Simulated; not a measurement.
# RuSr2H6, a composed functional: a self-consistent calculation at fixed positions

Program: an electronic-structure code (development build), plane waves with its own PAW datasets. The cell is a slab in vacuum. It was generated, and needn't be a real material.

## Input

Lengths are in Å, energies in eV and positions fractional. Keys for the starting density, mixing and convergence are left out.

```yaml
crystal:
  lattice:
    - [5.417266, 0.0, 0.0]
    - [-2.671009, 4.470521, 0.0]
    - [0.0, 0.0, 19.2367993]
  atoms:
    - { symbol: Ru, position: [0.157163, 0.846914, 0.50093908] }
    - { symbol: Sr, position: [0.488649, 0.526637, 0.55813855] }
    - { symbol: Sr, position: [0.823291, 0.18001, 0.44186145] }
    - { symbol: H, position: [0.304097, 0.134531, 0.44707313] }
    - { symbol: H, position: [0.985894, 0.002172, 0.54968923] }
    - { symbol: H, position: [0.011344, 0.562036, 0.54759656] }
    - { symbol: H, position: [0.316314, 0.688916, 0.44622061] }
    - { symbol: H, position: [0.444289, 0.000121, 0.54919952] }
    - { symbol: H, position: [0.863747, 0.700823, 0.44790978] }
kpoints:
  mp_grid: { grid: [4, 4, 1], shift: [0.0, 0.5, 0.0] }
magnetization:
  spin_polarized: false
scf:
  occupations: { method: cold, width: 0.2635 }
  lower_state_search: "off"
hamiltonian:
  pseudopotentials: { kind: paw }
  xc: { exchange: { slater: 0.72, b88: 0.28 }, correlation: pbe }
efield:
  axis: 3
  dipole_correction: true
basis:
  ecutwfc: 420
```

## Result

- Free energy: -12746.5309 eV per cell, -1416.2812 eV per atom (its zero depends on the PAW datasets)
- Energy extrapolated to zero smearing: -12746.5309 eV per cell
- Valence electrons: 42
- k-points at the start of the run: 8
- Spin: not polarised

Electrons near each atom are the smooth valence density's integral over a sphere (radii in Å: Ru 1.40, Sr 1.40, H 0.66). The spheres may overlap, only waves up to 11 Å⁻¹ are summed, and the values aren't ionic charges.

| Atom | Electrons |
|---|---|
| Ru 1 | 15.77 |
| Sr 2 | 8.02 |
| Sr 3 | 8.02 |
| H 4 | 0.67 |
| H 5 | 0.63 |
| H 6 | 0.72 |
| H 7 | 0.62 |
| H 8 | 0.69 |
| H 9 | 0.65 |

Long-wave Fourier components of the smooth valence density, as its integral over the cell times exp(-iG·r), in electrons:

| h k l | d, Å | Re | Im |
|---|---|---|---|
| 0 0 1 | 19.237 | -39.8 | 0.02 |
| 0 0 2 | 9.618 | 33.7 | -0.06 |
| 0 0 3 | 6.412 | -25.3 | 0.13 |
| 0 0 4 | 4.809 | 16.3 | -0.23 |
| 1 0 0 | 4.650 | 4.31 | -6.61 |
| 1 -1 0 | 4.616 | -2.97 | -6.63 |
| 1 0 1 | 4.520 | -2.38 | 3.81 |
| 1 0 -1 | 4.520 | -6.51 | 9.76 |
| 1 -1 1 | 4.489 | 4.25 | 10.2 |
| 1 -1 -1 | 4.489 | 1.86 | 3.58 |
| 0 1 0 | 4.471 | 4.54 | 6.94 |
| 0 1 1 | 4.354 | -6.92 | -9.92 |
| 0 1 -1 | 4.354 | -2.40 | -4.24 |
| 1 0 2 | 4.187 | 1.09 | -1.95 |

This state isn't known to be the ground state.
